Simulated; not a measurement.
# Br4S4, PBE: a self-consistent calculation at fixed positions

Program: an electronic-structure code (development build), plane waves with its own PAW datasets. The cell is a known structure type with other elements put in, then strained and with its atoms displaced. It was generated, and needn't be a real material.

## Input

Lengths are in Å, energies in eV and positions fractional. Keys for the starting density, mixing and convergence are left out.

```yaml
crystal:
  lattice:
    - [-13.81036, 0.029045, 0.121043]
    - [-0.015877, -3.276495, 2.545335]
    - [-0.029799, 3.237199, 2.495418]
  atoms:
    - { symbol: Br, position: [0.830337, 0.908196, 0.090739] }
    - { symbol: Br, position: [0.181293, 0.042862, 0.962888] }
    - { symbol: Br, position: [0.674916, 0.389283, 0.5609] }
    - { symbol: Br, position: [0.333842, 0.543506, 0.436798] }
    - { symbol: S, position: [0.941782, 0.135944, 0.456968] }
    - { symbol: S, position: [0.048012, 0.43497, 0.111073] }
    - { symbol: S, position: [0.540505, 0.677151, 0.012678] }
    - { symbol: S, position: [0.442507, 0.966709, 0.709417] }
kpoints:
  mp_grid: { grid: [2, 5, 5], shift: [0.5, 0.0, 0.0] }
magnetization:
  spin_polarized: false
scf:
  occupations: { method: cold, width: 0.0325 }
  lower_state_search: "off"
hamiltonian:
  pseudopotentials: { kind: paw }
  xc: pbe
basis:
  ecutwfc: 420
```

## Result

- Free energy: -14738.3368 eV per cell, -1842.2921 eV per atom (its zero depends on the PAW datasets)
- Energy extrapolated to zero smearing: -14738.3368 eV per cell
- Valence electrons: 52
- k-points at the start of the run: 25
- Spin: not polarised

Electrons near each atom are the smooth valence density's integral over a sphere (radii in Å: Br 1.40, S 1.32). The spheres may overlap, only waves up to 11 Å⁻¹ are summed, and the values aren't ionic charges.

| Atom | Electrons |
|---|---|
| Br 1 | 6.03 |
| Br 2 | 5.91 |
| Br 3 | 5.86 |
| Br 4 | 5.95 |
| S 5 | 5.05 |
| S 6 | 4.91 |
| S 7 | 4.89 |
| S 8 | 4.97 |

Long-wave Fourier components of the smooth valence density, as its integral over the cell times exp(-iG·r), in electrons:

| h k l | d, Å | Re | Im |
|---|---|---|---|
| 1 0 0 | 13.809 | -0.46 | -0.27 |
| 2 0 0 | 6.904 | 2.80 | 2.14 |
| 3 0 0 | 4.603 | -0.28 | -0.11 |
| 0 1 0 | 4.016 | 1.23 | -0.60 |
| 0 0 1 | 3.956 | 1.66 | -1.40 |
| 1 1 0 | 3.868 | 4.32 | -6.00 |
| 1 -1 0 | 3.845 | 3.50 | 6.33 |
| 1 0 1 | 3.820 | 4.47 | -7.84 |
| 1 0 -1 | 3.787 | 2.57 | 4.75 |
| 2 1 0 | 3.489 | -3.34 | 5.19 |
| 2 0 1 | 3.458 | 3.30 | -5.25 |
| 2 -1 0 | 3.454 | 2.88 | 3.91 |
| 4 0 0 | 3.452 | -1.60 | 1.31 |
| 2 0 -1 | 3.408 | -0.15 | -5.38 |

This state isn't known to be the ground state.
